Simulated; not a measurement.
# Rh4S8Mg2Ni, r2SCAN: a self-consistent calculation at fixed positions

Program: an electronic-structure code (development build), plane waves with its own PAW datasets. The cell is a crystal's, with a point defect. It was generated, and needn't be a real material.

## Input

Lengths are in Å, energies in eV and positions fractional. Keys for the starting density, mixing and convergence are left out.

```yaml
crystal:
  lattice:
    - [0.158854, 4.979025, 4.963749]
    - [5.162949, -0.014974, 5.137577]
    - [5.208924, 5.198829, -0.06095]
  atoms:
    - { symbol: Rh, position: [0.621772, 0.628901, 0.633293] }
    - { symbol: Rh, position: [0.125085, 0.626727, 0.618517] }
    - { symbol: Rh, position: [0.618015, 0.627733, 0.131417] }
    - { symbol: Rh, position: [0.626142, 0.12227, 0.630544] }
    - { symbol: S, position: [0.378199, 0.367917, 0.376385] }
    - { symbol: S, position: [0.375938, 0.875154, 0.870426] }
    - { symbol: S, position: [0.372415, 0.373416, 0.883111] }
    - { symbol: S, position: [0.881022, 0.375271, 0.875517] }
    - { symbol: S, position: [0.875662, 0.376876, 0.371974] }
    - { symbol: S, position: [0.873399, 0.872153, 0.878327] }
    - { symbol: S, position: [0.367121, 0.876618, 0.38037] }
    - { symbol: S, position: [0.881615, 0.873413, 0.369993] }
    - { symbol: Mg, position: [0.002745, 0.999694, 0.00242] }
    - { symbol: Mg, position: [0.245834, 0.252361, 0.253485] }
    - { symbol: Ni, position: [0.046036, 0.359738, 0.027043] }
kpoints:
  mp_grid: { grid: [3, 3, 3], shift: [0.0, 0.5, 0.0] }
magnetization:
  spin_polarized: false
scf:
  occupations: { method: gaussian, width: 0.041 }
  lower_state_search: "off"
hamiltonian:
  pseudopotentials: { kind: paw }
  xc: r2scan
basis:
  ecutwfc: 500
```

## Result

- Free energy: -42610.6202 eV per cell, -2840.7080 eV per atom (its zero depends on the PAW datasets)
- Energy extrapolated to zero smearing: -42610.6202 eV per cell
- Valence electrons: 154
- k-points at the start of the run: 14
- Spin: not polarised

Electrons near each atom are the smooth valence density's integral over a sphere (radii in Å: Rh 1.40, S 1.32, Mg 1.40, Ni 1.38). The spheres may overlap, only waves up to 11 Å⁻¹ are summed, and the values aren't ionic charges.

| Atom | Electrons |
|---|---|
| Rh 1 | 16.02 |
| Rh 2 | 16.09 |
| Rh 3 | 16.08 |
| Rh 4 | 16.00 |
| S 5 | 5.37 |
| S 6 | 5.42 |
| S 7 | 5.65 |
| S 8 | 5.82 |
| S 9 | 5.52 |
| S 10 | 5.35 |
| S 11 | 5.35 |
| S 12 | 5.36 |
| Mg 13 | 9.88 |
| Mg 14 | 10.08 |
| Ni 15 | 18.74 |

Long-wave Fourier components of the smooth valence density, as its integral over the cell times exp(-iG·r), in electrons:

| h k l | d, Å | Re | Im |
|---|---|---|---|
| 0 0 1 | 6.006 | 4.15 | 9.12 |
| 0 1 0 | 5.935 | -22.0 | 0.12 |
| 1 1 1 | 5.911 | -26.7 | -19.8 |
| 1 0 0 | 5.670 | 3.75 | 6.16 |
| 0 1 1 | 5.102 | -12.4 | -10.3 |
| 1 0 1 | 5.089 | 13.0 | -7.52 |
| 1 1 0 | 5.076 | -13.4 | -9.23 |
| 0 1 -1 | 3.681 | 8.12 | -14.0 |
| 1 1 2 | 3.679 | 1.06 | -2.01 |
| 1 2 1 | 3.642 | 19.2 | 14.7 |
| 1 0 -1 | 3.557 | 29.7 | -0.26 |
| 1 -1 0 | 3.532 | 9.52 | 14.6 |
| 2 1 1 | 3.513 | 0.63 | -2.45 |
| 1 0 2 | 3.138 | 36.2 | 12.0 |

This state isn't known to be the ground state.
